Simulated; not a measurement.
# SnTl2As2S6, r2SCAN: a self-consistent calculation at fixed positions

Program: an electronic-structure code (development build), plane waves with its own PAW datasets. The cell is strained, with displaced atoms. It was generated, and needn't be a real material.

## Input

Lengths are in Å, energies in eV and positions fractional. Keys for the starting density, mixing and convergence are left out.

```yaml
crystal:
  lattice:
    - [6.731885, 0.01464, 0.2334]
    - [-3.353264, 5.800585, -0.173214]
    - [0.250311, -0.069985, 7.261927]
  atoms:
    - { symbol: Sn, position: [0.988569, 0.002122, 0.986113] }
    - { symbol: Tl, position: [0.347976, 0.751354, 0.359217] }
    - { symbol: Tl, position: [0.718082, 0.336689, 0.576898] }
    - { symbol: As, position: [0.340481, 0.640823, 0.92096] }
    - { symbol: As, position: [0.665203, 0.366292, 0.054981] }
    - { symbol: S, position: [0.164499, 0.336815, 0.780273] }
    - { symbol: S, position: [0.691136, 0.941872, 0.760908] }
    - { symbol: S, position: [0.12985, 0.804437, 0.741534] }
    - { symbol: S, position: [0.807026, 0.651205, 0.215116] }
    - { symbol: S, position: [0.296607, 0.12826, 0.208326] }
    - { symbol: S, position: [0.825325, 0.161213, 0.28096] }
kpoints:
  mp_grid: { grid: [3, 3, 3], shift: [0.5, 0.0, 0.0] }
magnetization:
  spin_polarized: false
scf:
  occupations: { method: fermi_dirac, width: 0.0202 }
  lower_state_search: "off"
hamiltonian:
  pseudopotentials: { kind: paw }
  xc: r2scan
basis:
  ecutwfc: 500
```

## Result

- Free energy: -44121.2331 eV per cell, -4011.0212 eV per atom (its zero depends on the PAW datasets)
- Energy extrapolated to zero smearing: -44121.2331 eV per cell
- Valence electrons: 106
- k-points at the start of the run: 14
- Spin: not polarised

Electrons near each atom are the smooth valence density's integral over a sphere (radii in Å: Sn 1.40, Tl 1.40, As 1.40, S 1.32). The spheres may overlap, only waves up to 11 Å⁻¹ are summed, and the values aren't ionic charges.

| Atom | Electrons |
|---|---|
| Sn 1 | 12.22 |
| Tl 2 | 11.16 |
| Tl 3 | 11.20 |
| As 4 | 14.12 |
| As 5 | 14.15 |
| S 6 | 5.56 |
| S 7 | 5.24 |
| S 8 | 5.19 |
| S 9 | 5.55 |
| S 10 | 5.29 |
| S 11 | 5.20 |

Long-wave Fourier components of the smooth valence density, as the integral over the cell of the density times exp(-iG·r), in electrons:

| h k l | d, Å | Re | Im |
|---|---|---|---|
| 0 0 1 | 7.248 | 22.5 | -0.28 |
| 1 0 0 | 5.830 | -3.85 | 3.84 |
| 0 1 0 | 5.807 | -4.07 | 0.23 |
| 1 -1 0 | 5.803 | -10.4 | 0.50 |
| 1 -1 1 | 4.692 | 7.18 | 2.21 |
| 1 0 1 | 4.658 | 8.24 | 1.71 |
| 0 1 -1 | 4.576 | 1.51 | 2.43 |
| 0 1 1 | 4.489 | -1.45 | -1.13 |
| 1 0 -1 | 4.435 | -0.42 | -7.35 |
| 1 -1 -1 | 4.384 | 25.6 | 0.17 |
| 0 0 2 | 3.624 | 7.51 | 4.65 |
| 1 1 0 | 3.362 | 38.1 | -5.80 |
| 2 -1 0 | 3.360 | 36.9 | -2.84 |
| 1 -2 0 | 3.347 | 31.7 | 8.10 |

This state isn't known to be the ground state.
